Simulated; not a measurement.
# N4H8MnCl2, PBE: a self-consistent calculation at fixed positions

Program: an electronic-structure code (development build), plane waves with its own PAW datasets. The cell is strained, with displaced atoms. It was generated, and needn't be a real material.

## Input

Lengths are in Å, energies in eV and positions fractional. Keys for the starting density, mixing and convergence are left out.

```yaml
crystal:
  lattice:
    - [4.75521, 4.271355, -0.008335]
    - [4.524567, -4.009902, 0.164206]
    - [1.100708, 0.12206, -4.195638]
  atoms:
    - { symbol: "N", position: [0.262396, 0.839288, 0.581502] }
    - { symbol: "N", position: [0.149205, 0.743509, 0.393887] }
    - { symbol: "N", position: [0.745669, 0.150392, 0.382555] }
    - { symbol: "N", position: [0.856091, 0.26206, 0.618291] }
    - { symbol: H, position: [0.323013, 0.99201, 0.487827] }
    - { symbol: H, position: [0.994596, 0.668571, 0.529628] }
    - { symbol: H, position: [0.680867, 0.002077, 0.529783] }
    - { symbol: H, position: [0.99016, 0.32634, 0.501341] }
    - { symbol: Mn, position: [0.00701, 0.018757, 0.998156] }
    - { symbol: Cl, position: [0.285962, 0.283933, 0.026124] }
    - { symbol: Cl, position: [0.721703, 0.674777, 0.997675] }
    - { symbol: H, position: [0.380511, 0.724519, 0.68712] }
    - { symbol: H, position: [0.277528, 0.637505, 0.299941] }
    - { symbol: H, position: [0.642897, 0.268836, 0.295152] }
    - { symbol: H, position: [0.72594, 0.3609, 0.702496] }
kpoints:
  mp_grid: { grid: [3, 3, 4], shift: [0.5, 0.0, 0.5] }
magnetization:
  spin_polarized: false
scf:
  occupations: { method: fermi_dirac }
  lower_state_search: "off"
hamiltonian:
  pseudopotentials: { kind: paw }
  xc: pbe
basis:
  ecutwfc: 420
```

## Result

- Free energy: -7721.7191 eV per cell, -514.7813 eV per atom (its zero depends on the PAW datasets)
- Energy extrapolated to zero smearing: -7721.5852 eV per cell
- Valence electrons: 57
- k-points at the start of the run: 18
- Spin: not polarised

Electrons near each atom are the smooth valence density's integral over a sphere (radii in Å: N 1.02, H 0.66, Mn 1.40, Cl 1.28). The spheres may overlap, only waves up to 11 Å⁻¹ are summed, and the values aren't ionic charges.

| Atom | Electrons |
|---|---|
| N 1 | 5.43 |
| N 2 | 5.38 |
| N 3 | 5.20 |
| N 4 | 5.29 |
| H 5 | 0.92 |
| H 6 | 0.75 |
| H 7 | 0.82 |
| H 8 | 1.00 |
| Mn 9 | 13.95 |
| Cl 10 | 6.18 |
| Cl 11 | 6.16 |
| H 12 | 0.82 |
| H 13 | 0.93 |
| H 14 | 0.98 |
| H 15 | 0.98 |

Long-wave Fourier components of the smooth valence density, as its integral over the cell times exp(-iG·r), in electrons:

| h k l | d, Å | Re | Im |
|---|---|---|---|
| 1 0 0 | 6.228 | 15.7 | -0.45 |
| 0 1 0 | 5.962 | 13.5 | -1.89 |
| 1 1 0 | 4.505 | 17.5 | -3.30 |
| 0 0 1 | 4.211 | 5.88 | -0.93 |
| 1 -1 0 | 4.133 | 4.91 | -0.10 |
| 1 0 1 | 3.856 | 5.51 | 0.77 |
| 0 1 1 | 3.661 | 5.22 | -2.83 |
| 1 1 1 | 3.517 | 2.46 | -2.09 |
| 0 1 -1 | 3.253 | 4.72 | -1.94 |
| 1 0 -1 | 3.209 | 6.59 | -0.19 |
| 2 0 0 | 3.114 | -5.80 | 0.00 |
| 1 -1 1 | 3.016 | 27.1 | -0.49 |
| 0 2 0 | 2.981 | -5.05 | -3.80 |
| 1 -1 -1 | 2.888 | 26.8 | -0.10 |

This state isn't known to be the ground state.
